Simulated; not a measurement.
# Ba2SbHgCl6, PBE: a self-consistent calculation at fixed positions

Program: an electronic-structure code (development build), plane waves with its own PAW datasets. The cell is a known structure type with other elements put in, then strained and with its atoms displaced. It was generated, and needn't be a real material.

## Input

Lengths are in Å, energies in eV and positions fractional. Keys for the starting density, mixing and convergence are left out.

```yaml
crystal:
  lattice:
    - [-0.02776, 5.199449, 5.151896]
    - [5.078161, 0.093951, 5.030185]
    - [5.131215, 5.130793, 0.040896]
  atoms:
    - { symbol: Ba, position: [0.23537, 0.295221, 0.276087] }
    - { symbol: Ba, position: [0.758136, 0.717652, 0.766756] }
    - { symbol: Sb, position: [0.037216, 0.011275, 0.962777] }
    - { symbol: Hg, position: [0.48651, 0.506895, 0.494288] }
    - { symbol: Cl, position: [0.741413, 0.262996, 0.232641] }
    - { symbol: Cl, position: [0.223863, 0.767376, 0.270745] }
    - { symbol: Cl, position: [0.244559, 0.750058, 0.774075] }
    - { symbol: Cl, position: [0.775874, 0.261724, 0.733042] }
    - { symbol: Cl, position: [0.247056, 0.222798, 0.756922] }
    - { symbol: Cl, position: [0.738063, 0.771812, 0.221937] }
kpoints:
  mp_grid: { grid: [3, 3, 3], shift: [0.0, 0.5, 0.5] }
magnetization:
  spin_polarized: false
scf:
  occupations: { method: fermi_dirac }
  lower_state_search: "off"
hamiltonian:
  pseudopotentials: { kind: paw }
  xc: pbe
basis:
  ecutwfc: 420
```

## Result

- Free energy: -38682.1351 eV per cell, -3868.2135 eV per atom (its zero depends on the PAW datasets)
- Energy extrapolated to zero smearing: -38682.0709 eV per cell
- Valence electrons: 97
- k-points at the start of the run: 14
- Spin: not polarised

Electrons near each atom are the smooth valence density's integral over a sphere (radii in Å: Ba 1.40, Sb 1.40, Hg 1.40, Cl 1.28). The spheres may overlap, only waves up to 11 Å⁻¹ are summed, and the values aren't ionic charges.

| Atom | Electrons |
|---|---|
| Ba 1 | 7.31 |
| Ba 2 | 7.30 |
| Sb 3 | 13.55 |
| Hg 4 | 18.82 |
| Cl 5 | 6.27 |
| Cl 6 | 6.31 |
| Cl 7 | 6.35 |
| Cl 8 | 6.28 |
| Cl 9 | 6.48 |
| Cl 10 | 6.26 |

Long-wave Fourier components of the smooth valence density, as its integral over the cell times exp(-iG·r), in electrons:

| h k l | d, Å | Re | Im |
|---|---|---|---|
| 1 0 0 | 5.976 | -2.65 | -4.26 |
| 1 1 1 | 5.932 | -0.33 | -2.66 |
| 0 0 1 | 5.869 | -4.18 | 2.29 |
| 0 1 0 | 5.788 | -6.78 | 0.06 |
| 0 1 1 | 5.118 | 27.6 | 4.44 |
| 1 0 1 | 5.116 | 26.9 | 5.15 |
| 1 1 0 | 5.068 | 26.8 | -4.24 |
| 2 1 1 | 3.660 | 24.5 | -2.38 |
| 1 0 -1 | 3.630 | 23.3 | -2.61 |
| 1 1 2 | 3.628 | 24.1 | 3.70 |
| 1 -1 0 | 3.609 | 24.1 | -0.55 |
| 1 2 1 | 3.573 | 23.5 | -4.91 |
| 0 1 -1 | 3.544 | 23.9 | -2.23 |
| 2 0 1 | 3.110 | -8.51 | -4.83 |

This state isn't known to be the ground state.
